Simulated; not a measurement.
# Ir4Zr2, a composed functional: a self-consistent calculation at fixed positions

Program: an electronic-structure code (development build), plane waves with its own PAW datasets. The cell is a known structure type with other elements put in, then strained and with its atoms displaced. It was generated, and needn't be a real material.

## Input

Lengths are in Å, energies in eV and positions fractional. Keys for the starting density, mixing and convergence are left out.

```yaml
crystal:
  lattice:
    - [-0.017252, 3.696783, 3.707566]
    - [3.711172, -0.024091, 3.714405]
    - [3.679599, 3.672048, 0.007483]
  atoms:
    - { symbol: Ir, position: [0.655359, 0.594596, 0.596407] }
    - { symbol: Ir, position: [0.157195, 0.613913, 0.592607] }
    - { symbol: Ir, position: [0.634377, 0.596112, 0.111566] }
    - { symbol: Ir, position: [0.63548, 0.068111, 0.612464] }
    - { symbol: Zr, position: [0.971028, 0.008739, 0.058679] }
    - { symbol: Zr, position: [0.245063, 0.276638, 0.291507] }
kpoints:
  mp_grid: { grid: [4, 4, 4], shift: [0.5, 0.0, 0.0] }
magnetization:
  spin_polarized: false
scf:
  occupations: { method: gaussian, width: 0.1425 }
  lower_state_search: "off"
hamiltonian:
  pseudopotentials: { kind: paw }
  xc: { exchange: { rpw86: 0.24, rpbe: 0.76 }, correlation: vwn5 }
basis:
  ecutwfc: 420
```

## Result

- Free energy: -56707.8135 eV per cell, -9451.3023 eV per atom (its zero depends on the PAW datasets)
- Energy extrapolated to zero smearing: -56707.7781 eV per cell
- Valence electrons: 92
- k-points at the start of the run: 32
- Spin: not polarised

Electrons near each atom are the smooth valence density's integral over a sphere (radii in Å: Ir 1.40, Zr 1.40). The spheres may overlap, only waves up to 11 Å⁻¹ are summed, and the values aren't ionic charges.

| Atom | Electrons |
|---|---|
| Ir 1 | 16.38 |
| Ir 2 | 16.37 |
| Ir 3 | 16.38 |
| Ir 4 | 16.40 |
| Zr 5 | 10.18 |
| Zr 6 | 10.19 |

Long-wave Fourier components of the smooth valence density, as its integral over the cell times exp(-iG·r), in electrons:

| h k l | d, Å | Re | Im |
|---|---|---|---|
| 0 1 0 | 4.299 | -12.6 | 9.15 |
| 1 0 0 | 4.289 | -8.91 | 12.7 |
| 1 1 1 | 4.262 | -2.18 | -16.3 |
| 0 0 1 | 4.251 | -15.9 | 3.58 |
| 1 1 0 | 3.707 | -0.38 | 1.44 |
| 0 1 1 | 3.704 | -0.62 | -0.25 |
| 1 0 1 | 3.696 | -0.23 | 0.32 |
| 1 -1 0 | 2.634 | 9.85 | 2.84 |
| 1 2 1 | 2.625 | 10.9 | -8.68 |
| 2 1 1 | 2.618 | 9.03 | 3.00 |
| 0 1 -1 | 2.617 | 9.84 | -2.27 |
| 1 0 -1 | 2.615 | 8.93 | 4.39 |
| 1 1 2 | 2.599 | 7.47 | -5.39 |
| 0 2 1 | 2.244 | 7.78 | 14.9 |

This state isn't known to be the ground state.
